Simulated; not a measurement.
# Dy2Co4, PBE: a self-consistent calculation at fixed positions

Program: an electronic-structure code (development build), plane waves with its own PAW datasets. The cell is disordered. It was generated, and needn't be a real material.

## Input

Lengths are in Å, energies in eV and positions fractional. Keys for the starting density, mixing and convergence are left out.

```yaml
crystal:
  lattice:
    - [4.685877, 0.480346, 0.849339]
    - [1.043634, 4.758554, 0.078454]
    - [0.530644, -0.074703, 4.554597]
  atoms:
    - { symbol: Dy, position: [0.243354, 0.879799, 0.223203] }
    - { symbol: Dy, position: [0.593296, 0.26771, 0.307421] }
    - { symbol: Co, position: [0.085221, 0.154452, 0.763292] }
    - { symbol: Co, position: [0.166874, 0.584039, 0.798616] }
    - { symbol: Co, position: [0.888951, 0.570452, 0.48034] }
    - { symbol: Co, position: [0.689277, 0.984251, 0.786591] }
kpoints:
  mp_grid: { grid: [4, 4, 4], shift: [0.0, 0.0, 0.5] }
magnetization:
  spin_polarized: false
scf:
  occupations: { method: fermi_dirac }
  lower_state_search: "off"
hamiltonian:
  pseudopotentials: { kind: paw }
  xc: pbe
basis:
  ecutwfc: 420
```

## Result

- Free energy: -41705.5623 eV per cell, -6950.9271 eV per atom (its zero depends on the PAW datasets)
- Energy extrapolated to zero smearing: -41704.7978 eV per cell
- Valence electrons: 108
- k-points at the start of the run: 32
- Spin: not polarised

Electrons near each atom are the smooth valence density's integral over a sphere (radii in Å: Dy 1.40, Co 1.39). The spheres may overlap, only waves up to 11 Å⁻¹ are summed, and the values aren't ionic charges.

| Atom | Electrons |
|---|---|
| Dy 1 | 18.27 |
| Dy 2 | 18.23 |
| Co 3 | 16.89 |
| Co 4 | 16.76 |
| Co 5 | 16.76 |
| Co 6 | 16.85 |

Long-wave Fourier components of the smooth valence density, as its integral over the cell times exp(-iG·r), in electrons:

| h k l | d, Å | Re | Im |
|---|---|---|---|
| 0 1 0 | 4.620 | 6.84 | -1.90 |
| 0 0 1 | 4.381 | -8.50 | 10.9 |
| 1 0 0 | 4.348 | 13.2 | -4.17 |
| 1 1 0 | 3.829 | 0.92 | 9.95 |
| 1 0 1 | 3.675 | -3.96 | 7.41 |
| 0 1 -1 | 3.298 | 13.7 | -0.47 |
| 1 1 1 | 3.221 | -0.94 | -17.2 |
| 0 1 1 | 3.072 | 14.3 | 4.45 |
| 1 -1 0 | 2.760 | -21.2 | -7.92 |
| 1 0 -1 | 2.712 | -4.44 | -31.9 |
| 1 1 -1 | 2.633 | 18.4 | 21.3 |
| 1 -1 1 | 2.622 | -38.1 | 27.9 |
| 1 2 0 | 2.376 | 8.21 | -16.8 |
| 0 2 0 | 2.310 | 9.38 | -13.1 |

This state isn't known to be the ground state.
